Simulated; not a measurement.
# Cs2Cr2Cl6, r2SCAN: a self-consistent calculation at fixed positions

Program: an electronic-structure code (development build), plane waves with its own PAW datasets. The cell is strained, with displaced atoms. It was generated, and needn't be a real material.

## Input

Lengths are in Å, energies in eV and positions fractional. Keys for the starting density, mixing and convergence are left out.

```yaml
crystal:
  lattice:
    - [3.763365, 6.461568, -0.020246]
    - [-3.755589, 6.457079, -0.020314]
    - [5.9e-05, -0.020087, 6.376688]
  atoms:
    - { symbol: Cs, position: [0.321062, 0.363653, 0.746554] }
    - { symbol: Cs, position: [0.654751, 0.662053, 0.23523] }
    - { symbol: Cr, position: [0.987684, 0.010931, 0.981696] }
    - { symbol: Cr, position: [0.98725, 0.972411, 0.483443] }
    - { symbol: Cl, position: [0.11899, 0.703772, 0.274176] }
    - { symbol: Cl, position: [0.324066, 0.843959, 0.823583] }
    - { symbol: Cl, position: [0.137685, 0.18583, 0.274017] }
    - { symbol: Cl, position: [0.79893, 0.320939, 0.765891] }
    - { symbol: Cl, position: [0.687196, 0.129844, 0.284714] }
    - { symbol: Cl, position: [0.884272, 0.839193, 0.776792] }
kpoints:
  mp_grid: { grid: [3, 3, 3], shift: [0.0, 0.5, 0.5] }
magnetization:
  spin_polarized: false
scf:
  occupations: { method: fermi_dirac }
  lower_state_search: "off"
hamiltonian:
  pseudopotentials: { kind: paw }
  xc: r2scan
basis:
  ecutwfc: 500
```

## Result

- Free energy: -24650.1095 eV per cell, -2465.0110 eV per atom (its zero depends on the PAW datasets)
- Energy extrapolated to zero smearing: -24649.8682 eV per cell
- Valence electrons: 88
- k-points at the start of the run: 14
- Spin: not polarised

Electrons near each atom are the smooth valence density's integral over a sphere (radii in Å: Cs 1.40, Cr 1.40, Cl 1.28). The spheres may overlap, only waves up to 11 Å⁻¹ are summed, and the values aren't ionic charges.

| Atom | Electrons |
|---|---|
| Cs 1 | 6.67 |
| Cs 2 | 6.67 |
| Cr 3 | 13.09 |
| Cr 4 | 13.16 |
| Cl 5 | 6.30 |
| Cl 6 | 6.22 |
| Cl 7 | 6.18 |
| Cl 8 | 6.22 |
| Cl 9 | 6.24 |
| Cl 10 | 6.33 |

Long-wave Fourier components of the smooth valence density, as its integral over the cell times exp(-iG·r), in electrons:

| h k l | d, Å | Re | Im |
|---|---|---|---|
| 1 0 0 | 6.502 | 28.0 | 2.69 |
| 0 1 0 | 6.495 | 25.7 | 2.39 |
| 1 1 0 | 6.459 | 28.1 | 5.27 |
| 0 0 1 | 6.377 | 1.66 | -0.32 |
| 1 0 -1 | 4.560 | -3.38 | 0.62 |
| 0 1 -1 | 4.558 | -1.05 | 2.38 |
| 1 1 -1 | 4.552 | 3.33 | -9.43 |
| 1 0 1 | 4.545 | 1.04 | -1.54 |
| 0 1 1 | 4.543 | 2.32 | -0.71 |
| 1 1 1 | 4.524 | -1.00 | -2.45 |
| 1 -1 0 | 3.760 | 20.8 | 0.07 |
| 2 1 0 | 3.739 | 20.0 | 10.5 |
| 1 2 0 | 3.735 | 19.6 | 5.36 |
| 2 0 0 | 3.251 | 7.71 | 1.36 |

This state isn't known to be the ground state.
